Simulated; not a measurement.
# Si8Tm4, PBE: a self-consistent calculation at fixed positions

Program: an electronic-structure code (development build), plane waves with its own PAW datasets. The cell is a slab in vacuum. It was generated, and needn't be a real material.

## Input

Lengths are in Å, energies in eV and positions fractional. Keys for the starting density, mixing and convergence are left out.

```yaml
crystal:
  lattice:
    - [4.079126, 0.0, 0.0]
    - [-2.258167, 7.279427, 0.0]
    - [0.0, 0.0, 19.175743]
  atoms:
    - { symbol: Si, position: [0.559823, 0.083076, 0.0991] }
    - { symbol: Si, position: [0.518336, 0.930366, 0.289217] }
    - { symbol: Si, position: [0.282767, 0.554439, 0.141024] }
    - { symbol: Si, position: [0.251823, 0.392574, 0.341932] }
    - { symbol: Si, position: [0.148116, 0.247172, 0.106272] }
    - { symbol: Si, position: [0.097531, 0.072463, 0.317507] }
    - { symbol: Si, position: [0.393342, 0.786376, 0.061801] }
    - { symbol: Si, position: [0.362934, 0.633846, 0.258312] }
    - { symbol: Tm, position: [0.963015, 0.857549, 0.17926] }
    - { symbol: Tm, position: [0.924252, 0.696385, 0.373592] }
    - { symbol: Tm, position: [0.73682, 0.474975, 0.023474] }
    - { symbol: Tm, position: [0.692146, 0.319084, 0.222962] }
kpoints:
  mp_grid: { grid: [5, 3, 1], shift: [0.5, 0.0, 0.0] }
magnetization:
  spin_polarized: false
scf:
  occupations: { method: fermi_dirac }
  lower_state_search: "off"
hamiltonian:
  pseudopotentials: { kind: paw }
  xc: pbe
basis:
  ecutwfc: 420
```

## Result

- Free energy: -56734.3759 eV per cell, -4727.8647 eV per atom (its zero depends on the PAW datasets)
- Energy extrapolated to zero smearing: -56733.6759 eV per cell
- Valence electrons: 124
- k-points at the start of the run: 8
- Spin: not polarised

Electrons near each atom are the smooth valence density's integral over a sphere (radii in Å: Si 1.40, Tm 1.40). The spheres may overlap, only waves up to 11 Å⁻¹ are summed, and the values aren't ionic charges.

| Atom | Electrons |
|---|---|
| Si 1 | 3.55 |
| Si 2 | 3.64 |
| Si 3 | 3.69 |
| Si 4 | 3.30 |
| Si 5 | 3.54 |
| Si 6 | 3.47 |
| Si 7 | 3.43 |
| Si 8 | 3.71 |
| Tm 9 | 20.94 |
| Tm 10 | 20.86 |
| Tm 11 | 20.83 |
| Tm 12 | 20.89 |

Long-wave Fourier components of the smooth valence density, as its integral over the cell times exp(-iG·r), in electrons:

| h k l | d, Å | Re | Im |
|---|---|---|---|
| 0 0 1 | 19.176 | 27.6 | -86.2 |
| 0 0 2 | 9.588 | -20.6 | -13.7 |
| 0 1 0 | 7.279 | -21.7 | 13.7 |
| 0 1 1 | 6.806 | -1.22 | -7.83 |
| 0 1 -1 | 6.806 | -20.1 | -16.1 |
| 0 0 3 | 6.392 | 8.51 | -4.58 |
| 0 1 2 | 5.798 | -31.6 | -4.16 |
| 0 1 -2 | 5.798 | -4.92 | 9.98 |
| 0 1 3 | 4.803 | -7.13 | 12.7 |
| 0 1 -3 | 4.803 | -46.0 | -3.31 |
| 0 0 4 | 4.794 | 3.14 | 8.40 |
| 0 1 4 | 4.004 | -21.1 | -17.7 |
| 0 1 -4 | 4.004 | -11.3 | -43.1 |
| 1 -1 0 | 3.957 | 1.88 | -51.5 |

This state isn't known to be the ground state.
